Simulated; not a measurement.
# Fe12P4, r2SCAN: a self-consistent calculation at fixed positions

Program: an electronic-structure code (development build), plane waves with its own PAW datasets. The cell is a slab in vacuum. It was generated, and needn't be a real material.

## Input

Lengths are in Å, energies in eV and positions fractional. Keys for the starting density, mixing and convergence are left out.

```yaml
crystal:
  lattice:
    - [5.661947, 0.0, 0.0]
    - [-0.022624, 7.29174, 0.0]
    - [0.0, 0.0, 21.45876161]
  atoms:
    - { symbol: Fe, position: [0.179651, 0.042139, 0.5547984] }
    - { symbol: Fe, position: [0.373083, 0.941906, 0.4327959] }
    - { symbol: Fe, position: [0.701763, 0.402494, 0.50999837] }
    - { symbol: Fe, position: [0.859627, 0.557603, 0.40162966] }
    - { symbol: Fe, position: [0.825211, 0.945438, 0.39922873] }
    - { symbol: Fe, position: [0.628634, 0.025526, 0.50036702] }
    - { symbol: Fe, position: [0.36978, 0.55609, 0.4334996] }
    - { symbol: Fe, position: [0.218871, 0.415365, 0.54855882] }
    - { symbol: Fe, position: [0.016051, 0.245, 0.43653277] }
    - { symbol: Fe, position: [0.486819, 0.742642, 0.5496238] }
    - { symbol: Fe, position: [0.514757, 0.251168, 0.3961086] }
    - { symbol: Fe, position: [0.960824, 0.735741, 0.48989379] }
    - { symbol: P, position: [0.872034, 0.230997, 0.57626724] }
    - { symbol: P, position: [0.636013, 0.75134, 0.47178235] }
    - { symbol: P, position: [0.404739, 0.252671, 0.48046802] }
    - { symbol: P, position: [0.126572, 0.710456, 0.6038914] }
kpoints:
  mp_grid: { grid: [3, 3, 1], shift: [0.0, 0.0, 0.0] }
magnetization:
  spin_polarized: false
scf:
  occupations: { method: gaussian, width: 0.0186 }
  lower_state_search: "off"
hamiltonian:
  pseudopotentials: { kind: paw }
  xc: r2scan
efield:
  axis: 3
  dipole_correction: true
basis:
  ecutwfc: 500
```

## Result

- Free energy: -56838.9839 eV per cell, -3552.4365 eV per atom (its zero depends on the PAW datasets)
- Energy extrapolated to zero smearing: -56838.9817 eV per cell
- Valence electrons: 212
- k-points at the start of the run: 5
- Spin: not polarised

Electrons near each atom are the smooth valence density's integral over a sphere (radii in Å: Fe 1.40, P 1.39). The spheres may overlap, only waves up to 11 Å⁻¹ are summed, and the values aren't ionic charges.

| Atom | Electrons |
|---|---|
| Fe 1 | 15.41 |
| Fe 2 | 15.85 |
| Fe 3 | 16.01 |
| Fe 4 | 15.36 |
| Fe 5 | 15.41 |
| Fe 6 | 16.42 |
| Fe 7 | 15.58 |
| Fe 8 | 15.63 |
| Fe 9 | 15.36 |
| Fe 10 | 16.03 |
| Fe 11 | 15.86 |
| Fe 12 | 16.04 |
| P 13 | 4.62 |
| P 14 | 6.96 |
| P 15 | 6.15 |
| P 16 | 4.24 |

Long-wave Fourier components of the smooth valence density, as its integral over the cell times exp(-iG·r), in electrons:

| h k l | d, Å | Re | Im |
|---|---|---|---|
| 0 0 1 | 21.459 | -193 | -28.5 |
| 0 0 2 | 10.729 | 142 | 45.3 |
| 0 1 0 | 7.292 | 1.85 | -1.82 |
| 0 0 3 | 7.153 | -76.6 | -43.7 |
| 0 1 1 | 6.904 | -6.01 | 0.36 |
| 0 1 -1 | 6.904 | 2.73 | 1.62 |
| 0 1 2 | 6.031 | 7.43 | 2.17 |
| 0 1 -2 | 6.031 | -5.29 | 0.28 |
| 1 0 0 | 5.662 | -10.3 | 3.06 |
| 1 0 1 | 5.475 | 24.7 | 1.16 |
| 1 0 -1 | 5.475 | -4.30 | -4.88 |
| 0 0 4 | 5.365 | 17.3 | 24.9 |
| 0 1 3 | 5.106 | -5.28 | -4.90 |
| 0 1 -3 | 5.106 | 4.64 | -3.08 |

This state isn't known to be the ground state.
